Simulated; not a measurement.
# OsO3Tl, r2SCAN +U with spin-orbit coupling: a self-consistent calculation at fixed positions

Program: an electronic-structure code (development build), plane waves with its own PAW datasets. The cell is a known structure type with other elements put in, at an estimated volume, with no exact symmetry. It was generated, and needn't be a real material.

## Input

Lengths are in Å, energies in eV and positions fractional. Keys for the starting density, mixing and convergence are left out.

```yaml
crystal:
  lattice:
    - [3.96957584, 0.0, 0.0]
    - [0.0, 3.96957584, 0.0]
    - [0.0, 0.0, 3.96957584]
  atoms:
    - { symbol: Os, position: [0.020226197, 0.010225667, 0.995433377] }
    - { symbol: O, position: [0.514598061, 0.011357114, 0.031154661] }
    - { symbol: O, position: [0.995663235, 0.493328643, 0.009559641] }
    - { symbol: O, position: [0.00214994, 0.988055488, 0.502364336] }
    - { symbol: Tl, position: [0.495253871, 0.510373004, 0.497999416] }
kpoints:
  mp_grid: { grid: [5, 5, 5], shift: [0.0, 0.0, 0.0] }
magnetization:
  noncollinear: true
  spin_orbit: true
scf:
  occupations: { method: fermi_dirac }
hamiltonian:
  pseudopotentials: { kind: paw_fr }
  xc: r2scan
  hubbard:
    projectors: all-electron-ortho-atomic
    sites: [{ species: Os, l: d, u: 1.84, j: 0.51 }]
    double_counting: amf
basis:
  ecutwfc: 500
```

## Result

- Free energy: -24500.9180 eV per cell, -4900.1836 eV per atom (its zero depends on the PAW datasets)
- Energy extrapolated to zero smearing: -24500.8638 eV per cell
- Valence electrons: 47
- k-points at the start of the run: 63
- Spin: spinor wavefunctions, with every site's spin moment under 0.01 μB

Electrons near each atom are the smooth valence density's integral over a sphere (radii in Å: Os 1.40, O 0.95, Tl 1.40). The spheres may overlap, only waves up to 11 Å⁻¹ are summed, and the values aren't ionic charges.

| Atom | Electrons |
|---|---|
| Os 1 | 15.27 |
| O 2 | 5.72 |
| O 3 | 5.73 |
| O 4 | 5.72 |
| Tl 5 | 11.21 |

Eigenvalues of the Hubbard occupation matrices (spin and orbital together):

- Os 1 5d: 0.37 0.37 0.37 0.37 0.57 0.57 0.80 0.80 0.82 0.82

Long-wave Fourier components of the smooth valence density, as its integral over the cell times exp(-iG·r), in electrons:

| h k l | d, Å | Re | Im |
|---|---|---|---|
| 0 0 1 | 3.970 | 7.24 | -1.00 |
| 0 1 0 | 3.970 | 7.33 | -0.34 |
| 1 0 0 | 3.970 | 7.27 | -1.13 |
| 0 1 1 | 2.807 | 10.3 | -1.94 |
| 0 1 -1 | 2.807 | 10.4 | -1.56 |
| 1 0 1 | 2.807 | 10.6 | 0.64 |
| 1 0 -1 | 2.807 | 10.3 | -1.26 |
| 1 1 0 | 2.807 | 10.3 | -1.16 |
| 1 -1 0 | 2.807 | 10.4 | -0.14 |
| 1 1 1 | 2.292 | -8.98 | 0.11 |
| 1 1 -1 | 2.292 | -9.25 | -2.06 |
| 1 -1 1 | 2.292 | -8.99 | 0.68 |
| 1 -1 -1 | 2.292 | -9.07 | -1.52 |
| 0 0 2 | 1.985 | 17.5 | -1.20 |

A later search on this cell and these settings reached a lower state, so the state above isn't the ground state.
